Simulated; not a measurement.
# O2, PBE: a self-consistent calculation at fixed positions

Program: an electronic-structure code (development build), plane waves with its own PAW datasets. The system is an isolated atom, molecule or cluster in a periodic box.

## Input

Lengths are in Å, energies in eV and positions fractional. Keys for the starting density, mixing and convergence are left out.

```yaml
crystal:
  lattice:
    - [9.265368, 0.0, 0.0]
    - [0.0, 9.517938, 0.0]
    - [0.0, 0.0, 9.463307]
  atoms:
    - { symbol: O, position: [0.545765637, 0.531566857, 0.460009694], spin: 1.0 }
    - { symbol: O, position: [0.454234363, 0.468433143, 0.539990306], spin: 1.0 }
kpoints:
  mp_grid: { grid: [1, 1, 1], shift: [0.0, 0.0, 0.0] }
magnetization:
  spin_polarized: true
scf:
  occupations: { method: gaussian, width: 0.0113 }
hamiltonian:
  pseudopotentials: { kind: paw }
  xc: pbe
basis:
  ecutwfc: 420
```

## Result

- Free energy: -1129.8001 eV per cell, -564.9001 eV per atom (its zero depends on the PAW datasets)
- Energy extrapolated to zero smearing: -1129.8001 eV per cell
- Valence electrons: 12
- k-points at the start of the run: 1
- Spin: collinear
- Total spin moment of the cell: about 2.0 μB

Electrons near each atom are the smooth valence density's integral over a sphere (radii in Å: O 0.95). The spheres may overlap, only waves up to 11 Å⁻¹ are summed, and the values aren't ionic charges. The spin moments are the program's own, from other spheres that don't overlap.

| Atom | Electrons | Spin moment, μB |
|---|---|---|
| O 1 | 5.66 | 0.60 |
| O 2 | 5.66 | 0.60 |

Long-wave Fourier components of the smooth valence density, as its integral over the cell times exp(-iG·r), in electrons:

| h k l | d, Å | Re | Im |
|---|---|---|---|
| 0 1 0 | 9.518 | -11.3 | 0.00 |
| 0 0 1 | 9.463 | -11.2 | 0.00 |
| 1 0 0 | 9.265 | -11.1 | 0.00 |
| 0 1 1 | 6.711 | 11.1 | 0.00 |
| 0 1 -1 | 6.711 | 10.0 | 0.00 |
| 1 1 0 | 6.639 | 9.81 | 0.00 |
| 1 -1 0 | 6.639 | 11.1 | 0.00 |
| 1 0 1 | 6.620 | 11.1 | 0.00 |
| 1 0 -1 | 6.620 | 9.51 | 0.00 |
| 1 1 1 | 5.435 | -10.4 | 0.00 |
| 1 1 -1 | 5.435 | -7.88 | 0.00 |
| 1 -1 1 | 5.435 | -10.6 | 0.00 |
| 1 -1 -1 | 5.435 | -10.1 | 0.00 |
| 0 2 0 | 4.759 | 9.53 | 0.00 |

This state isn't known to be the ground state.
